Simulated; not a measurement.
# Mg2TlLi, PBE: a self-consistent calculation at fixed positions

Program: an electronic-structure code (development build), plane waves with its own PAW datasets. The cell is disordered. It was generated, and needn't be a real material.

## Input

Lengths are in Å, energies in eV and positions fractional. Keys for the starting density, mixing and convergence are left out.

```yaml
crystal:
  lattice:
    - [3.781172, -0.001821, -0.132595]
    - [-0.470771, 4.792264, 0.078277]
    - [0.323375, 0.511297, 4.551008]
  atoms:
    - { symbol: Mg, position: [0.782581, 0.947366, 0.15246] }
    - { symbol: Mg, position: [0.28422, 0.422288, 0.007694] }
    - { symbol: Tl, position: [0.29851, 0.96123, 0.677096] }
    - { symbol: Li, position: [0.764632, 0.414428, 0.438285] }
kpoints:
  mp_grid: { grid: [5, 4, 4], shift: [0.5, 0.5, 0.0] }
magnetization:
  spin_polarized: false
scf:
  occupations: { method: gaussian, width: 0.0248 }
  lower_state_search: "off"
hamiltonian:
  pseudopotentials: { kind: paw }
  xc: pbe
basis:
  ecutwfc: 420
```

## Result

- Free energy: -15496.0888 eV per cell, -3874.0222 eV per atom (its zero depends on the PAW datasets)
- Energy extrapolated to zero smearing: -15496.0885 eV per cell
- Valence electrons: 36
- k-points at the start of the run: 40
- Spin: not polarised

Electrons near each atom are the smooth valence density's integral over a sphere (radii in Å: Mg 1.40, Tl 1.40, Li 1.40). The spheres may overlap, only waves up to 11 Å⁻¹ are summed, and the values aren't ionic charges.

| Atom | Electrons |
|---|---|
| Mg 1 | 8.98 |
| Mg 2 | 8.97 |
| Tl 3 | 11.43 |
| Li 4 | 2.74 |

Long-wave Fourier components of the smooth valence density, as its integral over the cell times exp(-iG·r), in electrons:

| h k l | d, Å | Re | Im |
|---|---|---|---|
| 0 1 0 | 4.755 | 8.11 | -0.04 |
| 0 0 1 | 4.553 | 6.67 | 0.60 |
| 1 0 0 | 3.761 | -2.44 | -6.02 |
| 0 1 1 | 3.514 | -4.76 | 0.12 |
| 1 -1 0 | 3.111 | 3.45 | 4.02 |
| 0 1 -1 | 3.102 | -3.81 | -3.51 |
| 1 0 1 | 2.970 | 11.9 | -4.67 |
| 1 0 -1 | 2.833 | -11.3 | 1.13 |
| 1 1 0 | 2.811 | -2.31 | 5.43 |
| 1 -1 -1 | 2.620 | -0.35 | 17.1 |
| 1 -1 1 | 2.520 | 16.8 | 6.34 |
| 1 1 1 | 2.518 | 7.18 | 13.9 |
| 0 2 0 | 2.378 | 13.7 | 12.8 |
| 1 1 -1 | 2.283 | -11.6 | 12.7 |

This state isn't known to be the ground state.
